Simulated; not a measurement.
# CeB2Au2, a composed functional: a self-consistent calculation at fixed positions

Program: an electronic-structure code (development build), plane waves with its own PAW datasets. The cell is a known structure type with other elements put in, then strained and with its atoms displaced. It was generated, and needn't be a real material.

## Input

Lengths are in Å, energies in eV and positions fractional. Keys for the starting density, mixing and convergence are left out.

```yaml
crystal:
  lattice:
    - [-0.013523, 4.131338, 0.069238]
    - [4.092746, -0.013523, -0.040171]
    - [2.086757, 1.977648, -4.756244]
  atoms:
    - { symbol: Ce, position: [0.982616, 0.978092, 0.017788] }
    - { symbol: B, position: [0.381205, 0.393703, 0.215945] }
    - { symbol: B, position: [0.626079, 0.611319, 0.769917] }
    - { symbol: Au, position: [0.758817, 0.27144, 0.479941] }
    - { symbol: Au, position: [0.255262, 0.736061, 0.510041] }
kpoints:
  mp_grid: { grid: [5, 5, 4], shift: [0.5, 0.5, 0.5] }
magnetization:
  spin_polarized: false
scf:
  occupations: { method: fermi_dirac, width: 0.0711 }
  lower_state_search: standard
hamiltonian:
  pseudopotentials: { kind: paw }
  xc: { exchange: r2scan, correlation: pbe }
basis:
  ecutwfc: 500
```

## Result

- Free energy: -33225.1815 eV per cell, -6645.0363 eV per atom (its zero depends on the PAW datasets)
- Energy extrapolated to zero smearing: -33225.1455 eV per cell
- Valence electrons: 56
- k-points at the start of the run: 50
- Spin: not polarised

Electrons near each atom are the smooth valence density's integral over a sphere (radii in Å: Ce 1.40, B 1.15, Au 1.40). The spheres may overlap, only waves up to 11 Å⁻¹ are summed, and the values aren't ionic charges.

| Atom | Electrons |
|---|---|
| Ce 1 | 9.26 |
| B 2 | 2.50 |
| B 3 | 2.49 |
| Au 4 | 18.05 |
| Au 5 | 18.04 |

Long-wave Fourier components of the smooth valence density, as its integral over the cell times exp(-iG·r), in electrons:

| h k l | d, Å | Re | Im |
|---|---|---|---|
| 0 0 1 | 4.768 | -22.2 | -1.83 |
| 1 0 0 | 3.837 | 3.99 | 0.75 |
| 0 1 1 | 3.787 | 3.97 | 0.09 |
| 1 0 1 | 3.744 | 5.57 | -0.10 |
| 0 1 0 | 3.734 | 0.25 | 0.98 |
| 1 -1 0 | 2.916 | -16.0 | 0.33 |
| 1 1 1 | 2.898 | -16.1 | 1.41 |
| 1 0 -1 | 2.561 | 2.08 | 0.81 |
| 0 1 2 | 2.534 | 5.63 | -0.15 |
| 1 -1 -1 | 2.530 | 23.0 | -0.78 |
| 1 1 0 | 2.487 | 22.3 | -0.58 |
| 0 1 -1 | 2.487 | 7.68 | 0.47 |
| 1 0 2 | 2.479 | 0.24 | -0.36 |
| 1 1 2 | 2.466 | 22.4 | -0.01 |

This state isn't known to be the ground state.
